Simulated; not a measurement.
# Cu4Sc2, a composed functional: a self-consistent calculation at fixed positions

Program: an electronic-structure code (development build), plane waves with its own PAW datasets. The cell is a known structure type with other elements put in, then strained and with its atoms displaced. It was generated, and needn't be a real material.

## Input

Lengths are in Å, energies in eV and positions fractional. Keys for the starting density, mixing and convergence are left out.

```yaml
crystal:
  lattice:
    - [0.022405, 3.57433, 3.535846]
    - [3.759134, -0.090662, 3.648912]
    - [3.662877, 3.591139, 0.005596]
  atoms:
    - { symbol: Cu, position: [0.617826, 0.652422, 0.603047] }
    - { symbol: Cu, position: [0.135286, 0.5938, 0.601831] }
    - { symbol: Cu, position: [0.622559, 0.654592, 0.11306] }
    - { symbol: Cu, position: [0.609609, 0.129867, 0.629421] }
    - { symbol: Sc, position: [0.998096, 0.018627, 0.977229] }
    - { symbol: Sc, position: [0.242308, 0.267807, 0.249987] }
kpoints:
  mp_grid: { grid: [4, 4, 4], shift: [0.0, 0.0, 0.0] }
magnetization:
  spin_polarized: false
scf:
  occupations: { method: fermi_dirac }
  lower_state_search: "off"
hamiltonian:
  pseudopotentials: { kind: paw }
  xc: { exchange: { pbe: 0.47, rpw86: 0.53 }, correlation: pbe }
basis:
  ecutwfc: 420
```

## Result

- Free energy: -30854.6609 eV per cell, -5142.4435 eV per atom (its zero depends on the PAW datasets)
- Energy extrapolated to zero smearing: -30854.5745 eV per cell
- Valence electrons: 98
- k-points at the start of the run: 36
- Spin: not polarised

Electrons near each atom are the smooth valence density's integral over a sphere (radii in Å: Cu 1.40, Sc 1.40). The spheres may overlap, only waves up to 11 Å⁻¹ are summed, and the values aren't ionic charges.

| Atom | Electrons |
|---|---|
| Cu 1 | 18.64 |
| Cu 2 | 18.66 |
| Cu 3 | 18.65 |
| Cu 4 | 18.61 |
| Sc 5 | 9.47 |
| Sc 6 | 9.48 |

Long-wave Fourier components of the smooth valence density, as its integral over the cell times exp(-iG·r), in electrons:

| h k l | d, Å | Re | Im |
|---|---|---|---|
| 0 1 0 | 4.317 | -14.2 | 15.4 |
| 1 1 1 | 4.175 | -11.9 | -16.9 |
| 0 0 1 | 4.169 | -17.3 | 14.1 |
| 1 0 0 | 4.140 | -17.4 | 12.8 |
| 0 1 1 | 3.698 | 7.52 | 1.83 |
| 1 0 1 | 3.626 | 1.18 | 0.96 |
| 1 1 0 | 3.587 | -7.81 | -0.12 |
| 1 2 1 | 2.617 | 9.07 | 3.10 |
| 1 -1 0 | 2.615 | 10.9 | 9.02 |
| 0 1 -1 | 2.588 | 10.5 | -1.93 |
| 1 1 2 | 2.564 | 9.68 | 4.57 |
| 1 0 -1 | 2.534 | 10.8 | 3.56 |
| 2 1 1 | 2.514 | 10.8 | -2.66 |
| 0 2 1 | 2.258 | 17.8 | 25.1 |

This state isn't known to be the ground state.
